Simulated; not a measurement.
# TbPb3, PBE: a self-consistent calculation at fixed positions

Program: an electronic-structure code (development build), plane waves with its own PAW datasets. The cell is a known structure type with other elements put in, at an estimated volume. It was generated, and needn't be a real material.

## Input

Lengths are in Å, energies in eV and positions fractional. Keys for the starting density, mixing and convergence are left out.

```yaml
crystal:
  lattice:
    - [4.786326, 0.0, 0.0]
    - [0.0, 4.786326, 0.0]
    - [0.0, 0.0, 4.786326]
  atoms:
    - { symbol: Tb, position: [0.0, 0.0, 0.0] }
    - { symbol: Pb, position: [0.0, 0.5, 0.5] }
    - { symbol: Pb, position: [0.5, 0.0, 0.5] }
    - { symbol: Pb, position: [0.5, 0.5, 0.0] }
kpoints:
  mp_grid: { grid: [4, 4, 4], shift: [0.5, 0.5, 0.5] }
magnetization:
  spin_polarized: false
scf:
  occupations: { method: fermi_dirac, width: 0.041 }
  lower_state_search: "off"
hamiltonian:
  pseudopotentials: { kind: paw }
  xc: pbe
basis:
  ecutwfc: 420
```

## Result

- Free energy: -45659.0723 eV per cell, -11414.7681 eV per atom (its zero depends on the PAW datasets)
- Energy extrapolated to zero smearing: -45658.9366 eV per cell
- Valence electrons: 61
- k-points at the start of the run: 4
- Spin: not polarised

Electrons near each atom are the smooth valence density's integral over a sphere (radii in Å: Tb 1.40, Pb 1.40). The spheres may overlap, only waves up to 11 Å⁻¹ are summed, and the values aren't ionic charges.

| Atom | Electrons |
|---|---|
| Tb 1 | 16.88 |
| Pb 2 | 12.08 |
| Pb 3 | 12.08 |
| Pb 4 | 12.08 |

Long-wave Fourier components of the smooth valence density, as its integral over the cell times exp(-iG·r), in electrons:

| h k l | d, Å | Re | Im |
|---|---|---|---|
| 0 0 1 | 4.786 | 4.53 | 0.00 |
| 0 1 0 | 4.786 | 4.53 | 0.00 |
| 1 0 0 | 4.786 | 4.53 | 0.00 |
| 0 1 1 | 3.384 | 4.22 | 0.00 |
| 0 1 -1 | 3.384 | 4.22 | 0.00 |
| 1 0 1 | 3.384 | 4.22 | 0.00 |
| 1 0 -1 | 3.384 | 4.22 | 0.00 |
| 1 1 0 | 3.384 | 4.22 | 0.00 |
| 1 -1 0 | 3.384 | 4.22 | 0.00 |
| 1 1 1 | 2.763 | 31.3 | 0.00 |
| 1 1 -1 | 2.763 | 31.3 | 0.00 |
| 1 -1 1 | 2.763 | 31.3 | 0.00 |
| 1 -1 -1 | 2.763 | 31.3 | 0.00 |
| 0 0 2 | 2.393 | 26.5 | 0.00 |

A later search on this cell and these settings reached a state 3.0 meV per atom lower, so the state above isn't the ground state.
